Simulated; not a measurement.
# Sb6Rh2, PBE: a self-consistent calculation at fixed positions

Program: an electronic-structure code (development build), plane waves with its own PAW datasets. The cell is a known structure type with other elements put in, at an estimated volume. It was generated, and needn't be a real material.

## Input

Lengths are in Å, energies in eV and positions fractional. Keys for the starting density, mixing and convergence are left out.

```yaml
crystal:
  lattice:
    - [5.10237572, 0.0, 0.0]
    - [-2.55118786, 4.41879096, 0.0]
    - [0.0, 0.0, 7.76555541]
  atoms:
    - { symbol: Sb, position: [0.818, 0.182, 0.083] }
    - { symbol: Sb, position: [0.636, 0.818, 0.583] }
    - { symbol: Sb, position: [0.818, 0.636, 0.083] }
    - { symbol: Sb, position: [0.182, 0.818, 0.583] }
    - { symbol: Sb, position: [0.364, 0.182, 0.083] }
    - { symbol: Sb, position: [0.182, 0.364, 0.583] }
    - { symbol: Rh, position: [0.3333, 0.6667, 0.25], spin: 1, spin_axis: [0.0, 0.0, 1.0] }
    - { symbol: Rh, position: [0.6666, 0.3333, 0.75], spin: 1, spin_axis: [0.0, 0.0, 1.0] }
kpoints:
  mp_grid: { grid: [4, 4, 3], shift: [0.0, 0.0, 0.0] }
magnetization:
  noncollinear: true
  spin_orbit: false
scf:
  occupations: { method: fermi_dirac, width: 0.0206 }
hamiltonian:
  pseudopotentials: { kind: paw }
  xc: pbe
basis:
  ecutwfc: 420
```

## Result

- Free energy: -51696.1287 eV per cell, -6462.0161 eV per atom (its zero depends on the PAW datasets)
- Energy extrapolated to zero smearing: -51696.1230 eV per cell
- Valence electrons: 124
- k-points at the start of the run: 17
- Spin: spinor wavefunctions, with every site's spin moment under 0.01 μB

Electrons near each atom are the smooth valence density's integral over a sphere (radii in Å: Sb 1.40, Rh 1.40). The spheres may overlap, only waves up to 11 Å⁻¹ are summed, and the values aren't ionic charges.

| Atom | Electrons |
|---|---|
| Sb 1 | 13.78 |
| Sb 2 | 13.78 |
| Sb 3 | 13.78 |
| Sb 4 | 13.78 |
| Sb 5 | 13.78 |
| Sb 6 | 13.78 |
| Rh 7 | 16.26 |
| Rh 8 | 16.26 |

Long-wave Fourier components of the smooth valence density, as its integral over the cell times exp(-iG·r), in electrons:

| h k l | d, Å | Re | Im |
|---|---|---|---|
| 0 1 0 | 4.419 | -9.66 | 0.00 |
| 1 0 0 | 4.419 | -9.66 | 0.00 |
| 1 -1 0 | 4.419 | -9.66 | 0.00 |
| 0 0 2 | 3.883 | 6.52 | -54.9 |
| 0 1 1 | 3.841 | 10.9 | -19.5 |
| 0 1 -1 | 3.841 | -10.9 | -19.5 |
| 1 0 1 | 3.841 | -10.9 | 19.5 |
| 1 0 -1 | 3.841 | 10.9 | 19.5 |
| 1 -1 1 | 3.841 | 10.9 | -19.5 |
| 1 -1 -1 | 3.841 | -10.9 | -19.5 |
| 0 1 2 | 2.917 | 12.0 | -2.49 |
| 0 1 -2 | 2.917 | 12.0 | 2.49 |
| 1 0 2 | 2.917 | 12.0 | -2.49 |
| 1 0 -2 | 2.917 | 12.0 | 2.50 |

This state isn't known to be the ground state.
